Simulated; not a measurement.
# Tb2Cl2O4H4, PBE: a self-consistent calculation at fixed positions

Program: an electronic-structure code (development build), plane waves with its own PAW datasets. The cell is a slab in vacuum. It was generated, and needn't be a real material.

## Input

Lengths are in Å, energies in eV and positions fractional. Keys for the starting density, mixing and convergence are left out.

```yaml
crystal:
  lattice:
    - [3.704644, 0.0, 0.0]
    - [-0.089293, -6.228065, 0.0]
    - [0.0, 0.0, 22.43812005]
  atoms:
    - { symbol: Tb, position: [0.244835, 0.101418, 0.49816796] }
    - { symbol: Tb, position: [0.739464, 0.605283, 0.42998997] }
    - { symbol: Cl, position: [0.744408, 0.923726, 0.58620319] }
    - { symbol: Cl, position: [0.24374, 0.393528, 0.62118039] }
    - { symbol: O, position: [0.749621, 0.992693, 0.44137636] }
    - { symbol: O, position: [0.244482, 0.718302, 0.4875287] }
    - { symbol: H, position: [0.744351, 0.061886, 0.40082045] }
    - { symbol: H, position: [0.241324, 0.646053, 0.52719925] }
    - { symbol: O, position: [0.747719, 0.351611, 0.50877886] }
    - { symbol: O, position: [0.250955, 0.357339, 0.41829593] }
    - { symbol: H, position: [0.741039, 0.421296, 0.54987066] }
    - { symbol: H, position: [0.251881, 0.288934, 0.37881962] }
kpoints:
  mp_grid: { grid: [5, 3, 1], shift: [0.0, 0.0, 0.0] }
magnetization:
  spin_polarized: false
scf:
  occupations: { method: fermi_dirac }
  lower_state_search: "off"
hamiltonian:
  pseudopotentials: { kind: paw }
  xc: pbe
efield:
  axis: 3
  dipole_correction: true
  amplitude: -0.025
basis:
  ecutwfc: 420
```

## Result

- Free energy: -24378.9583 eV per cell, -2031.5799 eV per atom (its zero depends on the PAW datasets)
- Energy extrapolated to zero smearing: -24378.0800 eV per cell
- Valence electrons: 80
- k-points at the start of the run: 8
- Spin: not polarised

Electrons near each atom are the smooth valence density's integral over a sphere (radii in Å: Tb 1.40, Cl 1.28, O 0.95, H 0.66). The spheres may overlap, only waves up to 11 Å⁻¹ are summed, and the values aren't ionic charges.

| Atom | Electrons |
|---|---|
| Tb 1 | 16.78 |
| Tb 2 | 16.88 |
| Cl 3 | 6.11 |
| Cl 4 | 6.00 |
| O 5 | 5.83 |
| O 6 | 5.84 |
| H 7 | 0.97 |
| H 8 | 0.96 |
| O 9 | 5.80 |
| O 10 | 5.83 |
| H 11 | 0.91 |
| H 12 | 1.03 |

Long-wave Fourier components of the smooth valence density, as its integral over the cell times exp(-iG·r), in electrons:

| h k l | d, Å | Re | Im |
|---|---|---|---|
| 0 0 1 | 22.438 | -72.8 | -5.69 |
| 0 0 2 | 11.219 | 54.2 | 11.9 |
| 0 0 3 | 7.479 | -31.5 | -17.9 |
| 0 1 0 | 6.228 | -2.17 | -4.67 |
| 0 1 1 | 6.001 | 3.51 | 7.95 |
| 0 1 -1 | 6.001 | -2.76 | 0.30 |
| 0 0 4 | 5.609 | 12.2 | 21.6 |
| 0 1 2 | 5.445 | -1.15 | -10.4 |
| 0 1 -2 | 5.445 | 9.23 | 4.25 |
| 0 1 3 | 4.786 | -3.07 | 12.6 |
| 0 1 -3 | 4.786 | -14.7 | -6.88 |
| 0 0 5 | 4.488 | -0.55 | -21.0 |
| 0 1 4 | 4.168 | 6.58 | -14.3 |
| 0 1 -4 | 4.168 | 17.5 | 5.55 |

This state isn't known to be the ground state.
